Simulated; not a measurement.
# Rh3In3Gd3, PBE +U: a self-consistent calculation at fixed positions

Program: an electronic-structure code (development build), plane waves with its own PAW datasets. The cell is strained, with displaced atoms. It was generated, and needn't be a real material.

## Input

Lengths are in Å, energies in eV and positions fractional. Keys for the starting density, mixing and convergence are left out.

```yaml
crystal:
  lattice:
    - [7.41388, 0.106386, -0.057491]
    - [-3.614807, 6.533166, 0.058327]
    - [-0.030179, 0.017931, 3.82475]
  atoms:
    - { symbol: Rh, position: [0.34014, 0.669663, 0.978465] }
    - { symbol: Rh, position: [0.682026, 0.35426, 0.986604] }
    - { symbol: Rh, position: [0.008592, 0.024215, 0.46959] }
    - { symbol: In, position: [0.215894, 0.968449, 0.976654] }
    - { symbol: In, position: [0.72903, 0.749315, 0.007461] }
    - { symbol: In, position: [0.987127, 0.229559, 0.990626] }
    - { symbol: Gd, position: [0.598805, 0.004018, 0.50631] }
    - { symbol: Gd, position: [0.40745, 0.430433, 0.499571] }
    - { symbol: Gd, position: [0.014823, 0.623541, 0.535272] }
kpoints:
  mp_grid: { grid: [3, 3, 5], shift: [0.0, 0.5, 0.5] }
magnetization:
  spin_polarized: true
scf:
  occupations: { method: fermi_dirac, width: 0.0519 }
hamiltonian:
  pseudopotentials: { kind: paw }
  xc: pbe
  hubbard:
    projectors: all-electron-ortho-atomic
    sites: [{ species: Gd, l: f, u_eff: 2.48 }]
basis:
  ecutwfc: 420
```

## Result

- Free energy: -64003.4926 eV per cell, -7111.4992 eV per atom (its zero depends on the PAW datasets)
- Energy extrapolated to zero smearing: -64003.4704 eV per cell
- Valence electrons: 144
- k-points at the start of the run: 23
- Spin: collinear
- Total spin moment of the cell: about -7.2 μB

Electrons near each atom are the smooth valence density's integral over a sphere (radii in Å: Rh 1.40, In 1.40, Gd 1.40). The spheres may overlap, only waves up to 11 Å⁻¹ are summed, and the values aren't ionic charges. The spin moments are the program's own, from other spheres that don't overlap.

| Atom | Electrons | Spin moment, μB |
|---|---|---|
| Rh 1 | 16.41 | 0.02 |
| Rh 2 | 16.23 | 0.02 |
| Rh 3 | 16.60 | 0.01 |
| In 4 | 11.74 | 0.00 |
| In 5 | 11.72 | 0.00 |
| In 6 | 11.79 | 0.00 |
| Gd 7 | 15.77 | -7.04 |
| Gd 8 | 15.80 | 7.00 |
| Gd 9 | 15.82 | -7.01 |

Long-wave Fourier components of the smooth valence density, as its integral over the cell times exp(-iG·r), in electrons:

| h k l | d, Å | Re | Im |
|---|---|---|---|
| 0 1 0 | 6.584 | 1.24 | 5.22 |
| 1 0 0 | 6.538 | 2.78 | 0.34 |
| 1 -1 0 | 6.381 | 3.09 | 3.98 |
| 1 1 0 | 3.825 | 22.7 | 2.83 |
| 0 0 1 | 3.824 | 2.94 | 5.04 |
| 1 -2 0 | 3.731 | 7.11 | 11.4 |
| 2 -1 0 | 3.705 | 11.2 | -11.9 |
| 0 1 1 | 3.321 | -10.3 | -1.95 |
| 1 0 -1 | 3.314 | -7.80 | 3.54 |
| 1 -1 -1 | 3.307 | -8.83 | 4.98 |
| 0 1 -1 | 3.293 | -6.14 | 5.28 |
| 0 2 0 | 3.292 | 12.0 | -4.25 |
| 1 0 1 | 3.288 | -4.20 | 2.38 |
| 2 0 0 | 3.269 | 10.8 | -6.08 |

This state isn't known to be the ground state.
